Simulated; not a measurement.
# N2SiF5, PBE: a self-consistent calculation at fixed positions

Program: an electronic-structure code (development build), plane waves with its own PAW datasets. The cell is a crystal's, with a point defect. It was generated, and needn't be a real material.

## Input

Lengths are in Å, energies in eV and positions fractional. Keys for the starting density, mixing and convergence are left out.

```yaml
crystal:
  lattice:
    - [2.812481, 5.089494, -0.076698]
    - [-2.999715, 5.197594, -0.024976]
    - [-0.042887, -0.048675, 4.733205]
  atoms:
    - { symbol: "N", position: [0.319234, 0.337442, 0.306649] }
    - { symbol: "N", position: [0.648893, 0.682751, 0.620738] }
    - { symbol: Si, position: [0.011342, 0.999208, 0.977893] }
    - { symbol: F, position: [0.183068, 0.739728, 0.776313] }
    - { symbol: F, position: [0.7107, 0.149056, 0.769337] }
    - { symbol: F, position: [0.843238, 0.317214, 0.220987] }
    - { symbol: F, position: [0.261951, 0.893012, 0.198364] }
    - { symbol: F, position: [0.832121, 0.86907, 0.20862] }
kpoints:
  mp_grid: { grid: [4, 4, 4], shift: [0.5, 0.0, 0.0] }
magnetization:
  spin_polarized: true
scf:
  occupations: { method: fermi_dirac }
hamiltonian:
  pseudopotentials: { kind: paw }
  xc: pbe
total_charge: 1
basis:
  ecutwfc: 420
```

## Result

- Free energy: -5431.4705 eV per cell, -678.9338 eV per atom (its zero depends on the PAW datasets)
- Energy extrapolated to zero smearing: -5431.3262 eV per cell
- Valence electrons: 48
- k-points at the start of the run: 32
- Spin: collinear
- Total spin moment of the cell: about 4.0 μB

Electrons near each atom are the smooth valence density's integral over a sphere (radii in Å: N 1.02, Si 1.40, F 0.96). The spheres may overlap, only waves up to 11 Å⁻¹ are summed, and the values aren't ionic charges. The spin moments are the program's own, from other spheres that don't overlap.

| Atom | Electrons | Spin moment, μB |
|---|---|---|
| N 1 | 3.82 | 2.33 |
| N 2 | 3.82 | 2.26 |
| Si 3 | 5.65 | 0.01 |
| F 4 | 6.68 | -0.06 |
| F 5 | 6.60 | -0.12 |
| F 6 | 6.47 | -0.33 |
| F 7 | 6.72 | -0.05 |
| F 8 | 6.48 | -0.36 |

Long-wave Fourier components of the smooth valence density, as its integral over the cell times exp(-iG·r), in electrons:

| h k l | d, Å | Re | Im |
|---|---|---|---|
| 1 1 0 | 5.140 | 12.8 | 3.14 |
| 0 1 0 | 5.139 | 8.49 | 4.46 |
| 1 0 0 | 4.979 | 5.16 | 4.33 |
| 0 0 1 | 4.732 | 4.29 | -6.57 |
| 1 1 -1 | 3.518 | 12.1 | -3.97 |
| 0 1 1 | 3.492 | 1.49 | -1.42 |
| 1 0 -1 | 3.475 | 5.41 | 3.63 |
| 0 1 -1 | 3.471 | 8.61 | 2.50 |
| 1 1 1 | 3.446 | -1.27 | 6.09 |
| 1 0 1 | 3.386 | 3.27 | -5.26 |
| 1 2 0 | 3.001 | 4.45 | 4.16 |
| 2 1 0 | 2.905 | 1.47 | -1.92 |
| 1 -1 0 | 2.904 | -7.21 | -0.87 |
| 2 2 0 | 2.570 | -7.75 | -3.08 |

This state isn't known to be the ground state.
